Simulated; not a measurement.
# SrH, a composed functional: a self-consistent calculation at fixed positions

Program: an electronic-structure code (development build), plane waves with its own PAW datasets. The system is an isolated atom, molecule or cluster in a periodic box.

## Input

Lengths are in Å, energies in eV and positions fractional. Keys for the starting density, mixing and convergence are left out.

```yaml
crystal:
  lattice:
    - [10.97213, 0.0, 0.0]
    - [0.0, 10.97213, 0.0]
    - [0.0, 0.0, 10.97213]
  atoms:
    - { symbol: Sr, position: [0.5, 0.5, 0.404835092], spin: 2.0 }
    - { symbol: H, position: [0.5, 0.5, 0.595164908] }
kpoints:
  mp_grid: { grid: [1, 1, 1], shift: [0.0, 0.0, 0.0] }
magnetization:
  spin_polarized: true
scf:
  occupations: { method: fermi_dirac }
hamiltonian:
  pseudopotentials: { kind: paw }
  xc:
    exchange: { pbe: { weight: 1.0, kappa: 0.681, mu: 0.2247 } }
    correlation: { pbe: { weight: 1.0, beta: 0.0846 } }
basis:
  ecutwfc: 420
total_charge: 1
```

## Result

- Free energy: -3550.5451 eV per cell, -1775.2725 eV per atom (its zero depends on the PAW datasets)
- Energy extrapolated to zero smearing: -3550.5451 eV per cell
- Valence electrons: 10
- k-points at the start of the run: 1
- Spin: collinear, with every site's spin moment under 0.01 μB

Electrons near each atom are the smooth valence density's integral over a sphere (radii in Å: Sr 1.40, H 0.66). The spheres may overlap, only waves up to 11 Å⁻¹ are summed, and the values aren't ionic charges.

| Atom | Electrons |
|---|---|
| Sr 1 | 7.93 |
| H 2 | 0.61 |

Long-wave Fourier components of the smooth valence density, as its integral over the cell times exp(-iG·r), in electrons:

| h k l | d, Å | Re | Im |
|---|---|---|---|
| 0 0 1 | 10.972 | -7.88 | -3.77 |
| 0 1 0 | 10.972 | -9.55 | 0.00 |
| 1 0 0 | 10.972 | -9.55 | 0.00 |
| 0 1 1 | 7.758 | 7.53 | 3.63 |
| 0 1 -1 | 7.758 | 7.53 | -3.63 |
| 1 0 1 | 7.758 | 7.53 | 3.63 |
| 1 0 -1 | 7.758 | 7.53 | -3.63 |
| 1 1 0 | 7.758 | 9.13 | 0.00 |
| 1 -1 0 | 7.758 | 9.13 | 0.00 |
| 1 1 1 | 6.335 | -7.20 | -3.49 |
| 1 1 -1 | 6.335 | -7.20 | 3.49 |
| 1 -1 1 | 6.335 | -7.20 | -3.49 |
| 1 -1 -1 | 6.335 | -7.20 | 3.49 |
| 0 0 2 | 5.486 | 3.08 | 5.33 |

This state isn't known to be the ground state.
